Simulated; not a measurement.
# YGa4Ta2, a composed functional: a self-consistent calculation at fixed positions

Program: an electronic-structure code (development build), plane waves with its own PAW datasets. The cell is a known structure type with other elements put in, at an estimated volume. It was generated, and needn't be a real material.

## Input

Lengths are in Å, energies in eV and positions fractional. Keys for the starting density, mixing and convergence are left out.

```yaml
crystal:
  lattice:
    - [-3.348968, 3.348968, 2.736254]
    - [3.348968, -3.348968, 2.736254]
    - [3.348968, 3.348968, -2.736254]
  atoms:
    - { symbol: "Y", position: [0.0, 0.0, 0.0] }
    - { symbol: Ga, position: [0.303, 0.303, 0.606] }
    - { symbol: Ga, position: [0.303, 0.697, 0.0] }
    - { symbol: Ga, position: [0.697, 0.697, 0.394] }
    - { symbol: Ga, position: [0.697, 0.303, 0.0] }
    - { symbol: Ta, position: [0.75, 0.25, 0.5] }
    - { symbol: Ta, position: [0.25, 0.75, 0.5] }
kpoints:
  mp_grid: { grid: [3, 3, 2], shift: [0, 0, 0] }
magnetization:
  spin_polarized: false
scf:
  occupations: { method: cold, width: 0.1836 }
hamiltonian:
  pseudopotentials: { kind: paw }
  xc: { preset: r2scan0, exx: 0.167 }
basis:
  ecutwfc: 500
```

## Result

The hybrid ran on the mesh above. Its free energy and density were then corrected to a 4×4×4 mesh, by adding the change that an r2SCAN run showed between the two meshes.

- Free energy: -38903.6924 eV per cell, -5557.6703 eV per atom (its zero depends on the PAW datasets)
- Valence electrons: 89
- k-points at the start of the run: 8
- Spin: not polarised

Electrons near each atom are the smooth valence density's integral over a sphere (radii in Å: Y 1.40, Ga 1.40, Ta 1.40). The spheres may overlap, only waves up to 11 Å⁻¹ are summed, and the values aren't ionic charges.

| Atom | Electrons |
|---|---|
| Y 1 | 8.83 |
| Ga 2 | 12.33 |
| Ga 3 | 12.33 |
| Ga 4 | 12.33 |
| Ga 5 | 12.33 |
| Ta 6 | 11.25 |
| Ta 7 | 11.25 |

Long-wave Fourier components of the smooth valence density, as its integral over the cell times exp(-iG·r), in electrons:

| h k l | d, Å | Re | Im |
|---|---|---|---|
| 0 0 1 | 4.736 | -6.89 | 0.00 |
| 1 -1 0 | 4.736 | -6.90 | 0.00 |
| 0 1 0 | 4.238 | -6.60 | 0.00 |
| 0 1 -1 | 4.238 | -6.60 | 0.00 |
| 1 0 0 | 4.238 | -6.60 | 0.00 |
| 1 0 -1 | 4.238 | -6.60 | 0.00 |
| 1 -1 1 | 3.349 | -9.67 | 0.00 |
| 1 -1 -1 | 3.349 | -9.67 | 0.00 |
| 1 1 -1 | 2.736 | 27.9 | 0.00 |
| 0 1 1 | 2.628 | 13.0 | 0.00 |
| 0 1 -2 | 2.628 | 13.0 | 0.00 |
| 1 0 1 | 2.628 | 13.0 | 0.00 |
| 1 0 -2 | 2.628 | 13.0 | 0.00 |
| 1 -2 0 | 2.628 | 13.0 | 0.00 |

This state isn't known to be the ground state.
